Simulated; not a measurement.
# As2CdInCa, a composed functional: a self-consistent calculation at fixed positions

Program: an electronic-structure code (development build), plane waves with its own PAW datasets. The cell is a crystal's, with a point defect. It was generated, and needn't be a real material.

## Input

Lengths are in Å, energies in eV and positions fractional. Keys for the starting density, mixing and convergence are left out.

```yaml
crystal:
  lattice:
    - [4.628089, 0.020593, 0.011018]
    - [-2.29621, 3.916233, -0.023624]
    - [0.018027, -0.034222, 7.407871]
  atoms:
    - { symbol: As, position: [0.345638, 0.644009, 0.220621] }
    - { symbol: As, position: [0.696154, 0.402055, 0.746376] }
    - { symbol: Cd, position: [0.400377, 0.730824, 0.631916] }
    - { symbol: In, position: [0.698262, 0.332755, 0.357415] }
    - { symbol: Ca, position: [0.982006, 0.960278, 0.953654] }
kpoints:
  mp_grid: { grid: [5, 5, 3], shift: [0.5, 0.5, 0.5] }
magnetization:
  spin_polarized: false
scf:
  occupations: { method: fermi_dirac }
  lower_state_search: "off"
hamiltonian:
  pseudopotentials: { kind: paw }
  xc: { exchange: { rpbe: 0.35, b88: 0.65 }, correlation: lyp }
basis:
  ecutwfc: 420
```

## Result

- Free energy: -25430.9493 eV per cell, -5086.1899 eV per atom (its zero depends on the PAW datasets)
- Energy extrapolated to zero smearing: -25430.9025 eV per cell
- Valence electrons: 73
- k-points at the start of the run: 38
- Spin: not polarised

Electrons near each atom are the smooth valence density's integral over a sphere (radii in Å: As 1.40, Cd 1.40, In 1.40, Ca 1.40). The spheres may overlap, only waves up to 11 Å⁻¹ are summed, and the values aren't ionic charges.

| Atom | Electrons |
|---|---|
| As 1 | 14.00 |
| As 2 | 14.14 |
| Cd 3 | 18.74 |
| In 4 | 11.42 |
| Ca 5 | 8.43 |

Long-wave Fourier components of the smooth valence density, as its integral over the cell times exp(-iG·r), in electrons:

| h k l | d, Å | Re | Im |
|---|---|---|---|
| 0 0 1 | 7.408 | -9.15 | 7.27 |
| 1 0 0 | 4.003 | -19.6 | 1.79 |
| 1 -1 0 | 3.971 | -13.8 | 5.74 |
| 0 1 0 | 3.926 | -16.8 | 11.7 |
| 0 0 2 | 3.704 | -19.9 | -7.50 |
| 1 0 -1 | 3.522 | 21.7 | 1.98 |
| 1 0 1 | 3.521 | 7.70 | -2.84 |
| 1 -1 1 | 3.513 | 20.7 | -2.21 |
| 1 -1 -1 | 3.487 | 6.88 | -4.54 |
| 0 1 -1 | 3.482 | 10.6 | -3.41 |
| 0 1 1 | 3.456 | 6.45 | -0.66 |
| 1 -1 2 | 2.721 | 30.2 | 5.82 |
| 1 0 -2 | 2.719 | 30.1 | -14.8 |
| 1 0 2 | 2.718 | -2.74 | 10.9 |

This state isn't known to be the ground state.
